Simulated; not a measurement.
# LaNi9Mg2, PBE: a self-consistent calculation at fixed positions

Program: an electronic-structure code (development build), plane waves with its own PAW datasets. The cell is strained, with displaced atoms. It was generated, and needn't be a real material.

## Input

Lengths are in Å, energies in eV and positions fractional. Keys for the starting density, mixing and convergence are left out.

```yaml
crystal:
  lattice:
    - [4.878924, 0.118636, 0.026999]
    - [-2.33672, 4.195271, 0.047775]
    - [-0.024858, -2.722038, 7.732765]
  atoms:
    - { symbol: La, position: [0.001202, 0.000913, 0.003705] }
    - { symbol: Ni, position: [0.512855, 0.006411, 0.498617] }
    - { symbol: Ni, position: [0.671884, 0.349145, 0.003167] }
    - { symbol: Ni, position: [0.336567, 0.677927, 0.007792] }
    - { symbol: Ni, position: [0.582458, 0.675223, 0.26324] }
    - { symbol: Ni, position: [0.58588, 0.174559, 0.24957] }
    - { symbol: Ni, position: [0.09354, 0.668433, 0.256826] }
    - { symbol: Ni, position: [0.405589, 0.32727, 0.747073] }
    - { symbol: Ni, position: [0.927894, 0.329251, 0.744157] }
    - { symbol: Ni, position: [0.420898, 0.832219, 0.750949] }
    - { symbol: Mg, position: [0.162152, 0.29226, 0.430586] }
    - { symbol: Mg, position: [0.844699, 0.715596, 0.579457] }
kpoints:
  mp_grid: { grid: [4, 5, 3], shift: [0.0, 0.0, 0.0] }
magnetization:
  spin_polarized: false
scf:
  occupations: { method: fermi_dirac }
  lower_state_search: "off"
hamiltonian:
  pseudopotentials: { kind: paw }
  xc: pbe
basis:
  ecutwfc: 420
```

## Result

- Free energy: -62657.9925 eV per cell, -5221.4994 eV per atom (its zero depends on the PAW datasets)
- Energy extrapolated to zero smearing: -62657.7662 eV per cell
- Valence electrons: 193
- k-points at the start of the run: 31
- Spin: not polarised

Electrons near each atom are the smooth valence density's integral over a sphere (radii in Å: La 1.40, Ni 1.38, Mg 1.40). The spheres may overlap, only waves up to 11 Å⁻¹ are summed, and the values aren't ionic charges.

| Atom | Electrons |
|---|---|
| La 1 | 8.43 |
| Ni 2 | 17.89 |
| Ni 3 | 17.93 |
| Ni 4 | 17.96 |
| Ni 5 | 17.97 |
| Ni 6 | 17.93 |
| Ni 7 | 17.87 |
| Ni 8 | 17.92 |
| Ni 9 | 17.87 |
| Ni 10 | 17.88 |
| Mg 11 | 9.07 |
| Mg 12 | 9.07 |

Long-wave Fourier components of the smooth valence density, as its integral over the cell times exp(-iG·r), in electrons:

| h k l | d, Å | Re | Im |
|---|---|---|---|
| 0 0 1 | 7.771 | 6.85 | -0.96 |
| 1 0 0 | 4.265 | -42.0 | -0.81 |
| 0 1 -1 | 4.160 | -40.6 | 0.29 |
| 1 -1 0 | 4.083 | -39.1 | 2.92 |
| 0 1 0 | 4.030 | -12.4 | 0.47 |
| 1 0 -1 | 4.019 | -11.0 | -3.04 |
| 1 -1 1 | 3.897 | -14.7 | 0.49 |
| 0 0 2 | 3.885 | -29.8 | -0.46 |
| 1 0 1 | 3.510 | 7.32 | 1.24 |
| 0 1 -2 | 3.388 | 8.14 | 0.45 |
| 1 -1 -1 | 3.385 | 5.72 | -4.81 |
| 0 1 1 | 3.187 | -0.79 | 1.82 |
| 1 0 -2 | 3.132 | -3.89 | 4.44 |
| 1 -1 2 | 3.089 | -2.16 | -1.19 |

This state isn't known to be the ground state.
